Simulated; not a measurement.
# Re2Ga2Si3O4BrBi2, PBEsol: a self-consistent calculation at fixed positions

Program: an electronic-structure code (development build), plane waves with its own PAW datasets. The cell is a stack of two films. It was generated, and needn't be a real material.

## Input

Lengths are in Å, energies in eV and positions fractional. Keys for the starting density, mixing and convergence are left out.

```yaml
crystal:
  lattice:
    - [3.572891, 0.010506, -0.001802]
    - [0.025207, 8.546038, 0.01269]
    - [-0.003902, 0.011454, 7.756715]
  atoms:
    - { symbol: Re, position: [0.963935, 0.709297, 0.091019] }
    - { symbol: Re, position: [0.459644, 0.243776, 0.271792] }
    - { symbol: Ga, position: [0.443463, 0.892664, 0.272405] }
    - { symbol: Ga, position: [0.960573, 0.058556, 0.092678] }
    - { symbol: Si, position: [0.96197, 0.39128, 0.083853] }
    - { symbol: Si, position: [0.462692, 0.56155, 0.272919] }
    - { symbol: O, position: [0.362471, 0.591442, 0.562228] }
    - { symbol: O, position: [0.859384, 0.59142, 0.853622] }
    - { symbol: O, position: [0.352635, 0.915371, 0.574391] }
    - { symbol: O, position: [0.869114, 0.916679, 0.85998] }
    - { symbol: Si, position: [0.363329, 0.759935, 0.855181] }
    - { symbol: Br, position: [0.359453, 0.255122, 0.856436] }
    - { symbol: Bi, position: [0.867876, 0.460664, 0.57101] }
    - { symbol: Bi, position: [0.861732, 0.031874, 0.573221] }
kpoints:
  mp_grid: { grid: [5, 2, 3], shift: [0.5, 0.0, 0.5] }
magnetization:
  spin_polarized: false
scf:
  occupations: { method: fermi_dirac }
  lower_state_search: "off"
hamiltonian:
  pseudopotentials: { kind: paw }
  xc: pbesol
basis:
  ecutwfc: 420
```

## Result

- Free energy: -60279.8884 eV per cell, -4305.7063 eV per atom (its zero depends on the PAW datasets)
- Energy extrapolated to zero smearing: -60279.8051 eV per cell
- Valence electrons: 129
- k-points at the start of the run: 16
- Spin: not polarised

Electrons near each atom are the smooth valence density's integral over a sphere (radii in Å: Re 1.40, Ga 1.40, Si 1.40, O 0.95, Br 1.40, Bi 1.40). The spheres may overlap, only waves up to 11 Å⁻¹ are summed, and the values aren't ionic charges.

| Atom | Electrons |
|---|---|
| Re 1 | 13.68 |
| Re 2 | 13.40 |
| Ga 3 | 12.02 |
| Ga 4 | 12.00 |
| Si 5 | 3.24 |
| Si 6 | 3.32 |
| O 7 | 5.64 |
| O 8 | 5.55 |
| O 9 | 5.69 |
| O 10 | 5.52 |
| Si 11 | 3.13 |
| Br 12 | 6.08 |
| Bi 13 | 12.86 |
| Bi 14 | 12.95 |

Long-wave Fourier components of the smooth valence density, as its integral over the cell times exp(-iG·r), in electrons:

| h k l | d, Å | Re | Im |
|---|---|---|---|
| 0 1 0 | 8.546 | 12.7 | 5.12 |
| 0 0 1 | 7.757 | -1.16 | -11.7 |
| 0 1 1 | 5.752 | 0.36 | -2.10 |
| 0 1 -1 | 5.735 | 7.01 | 16.6 |
| 0 2 0 | 4.273 | 13.3 | -1.47 |
| 0 0 2 | 3.878 | 2.48 | -22.1 |
| 0 2 1 | 3.747 | -18.3 | 5.94 |
| 0 2 -1 | 3.738 | -21.6 | -25.2 |
| 1 0 0 | 3.573 | 9.42 | 8.18 |
| 0 1 2 | 3.536 | -1.54 | 1.02 |
| 0 1 -2 | 3.528 | -7.55 | 8.79 |
| 1 1 0 | 3.303 | 0.07 | 5.03 |
| 1 -1 0 | 3.289 | -1.10 | -6.89 |
| 1 0 -1 | 3.246 | 24.2 | -11.2 |

This state isn't known to be the ground state.
